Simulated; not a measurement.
# Al4Eu2, a composed functional: a self-consistent calculation at fixed positions

Program: an electronic-structure code (development build), plane waves with its own PAW datasets. The cell matches entry 1539593 of the Crystallography Open Database, at 1.046 times its volume per atom.

## Input

Lengths are in Å, energies in eV and positions fractional. Keys for the starting density, mixing and convergence are left out.

```yaml
crystal:
  lattice:
    - [0.0, 4.126643, 4.126643]
    - [4.126643, 0.0, 4.126643]
    - [4.126643, 4.126643, 0.0]
  atoms:
    - { symbol: Al, position: [0.625, 0.625, 0.625] }
    - { symbol: Al, position: [0.125, 0.625, 0.625] }
    - { symbol: Al, position: [0.625, 0.625, 0.125] }
    - { symbol: Al, position: [0.625, 0.125, 0.625] }
    - { symbol: Eu, position: [0.0, 0.0, 0.0] }
    - { symbol: Eu, position: [0.25, 0.25, 0.25] }
kpoints:
  mp_grid: { grid: [4, 4, 4], shift: [0.0, 0.0, 0.0] }
magnetization:
  spin_polarized: false
scf:
  occupations: { method: fermi_dirac }
  lower_state_search: "off"
hamiltonian:
  pseudopotentials: { kind: paw }
  xc: { exchange: { rpw86: 0.85, pbe: 0.15 }, correlation: pbesol }
basis:
  ecutwfc: 420
```

## Result

- Free energy: -19847.9225 eV per cell, -3307.9871 eV per atom (its zero depends on the PAW datasets)
- Energy extrapolated to zero smearing: -19847.0879 eV per cell
- Valence electrons: 46
- k-points at the start of the run: 8
- Spin: not polarised

Electrons near each atom are the smooth valence density's integral over a sphere (radii in Å: Al 1.40, Eu 1.40). The spheres may overlap, only waves up to 11 Å⁻¹ are summed, and the values aren't ionic charges.

| Atom | Electrons |
|---|---|
| Al 1 | 1.97 |
| Al 2 | 1.97 |
| Al 3 | 1.97 |
| Al 4 | 1.97 |
| Eu 5 | 14.75 |
| Eu 6 | 14.75 |

Long-wave Fourier components of the smooth valence density, as its integral over the cell times exp(-iG·r), in electrons:

| h k l | d, Å | Re | Im |
|---|---|---|---|
| 0 0 1 | 4.765 | 10.8 | -10.8 |
| 0 1 0 | 4.765 | 10.8 | -10.8 |
| 1 0 0 | 4.765 | 10.8 | -10.8 |
| 1 1 1 | 4.765 | 10.8 | 10.8 |
| 0 1 -1 | 2.918 | 18.6 | 0.00 |
| 1 0 -1 | 2.918 | 18.6 | 0.00 |
| 1 1 2 | 2.918 | 18.6 | 0.00 |
| 1 2 1 | 2.918 | 18.6 | 0.00 |
| 1 -1 0 | 2.918 | 18.6 | 0.00 |
| 2 1 1 | 2.918 | 18.6 | 0.00 |
| 0 1 2 | 2.489 | 8.15 | 8.15 |
| 0 2 1 | 2.489 | 8.15 | 8.15 |
| 1 0 2 | 2.489 | 8.15 | 8.15 |
| 1 1 -1 | 2.489 | 8.15 | -8.15 |

A later search on this cell and these settings reached a state 31 meV per atom lower, so the state above isn't the ground state.
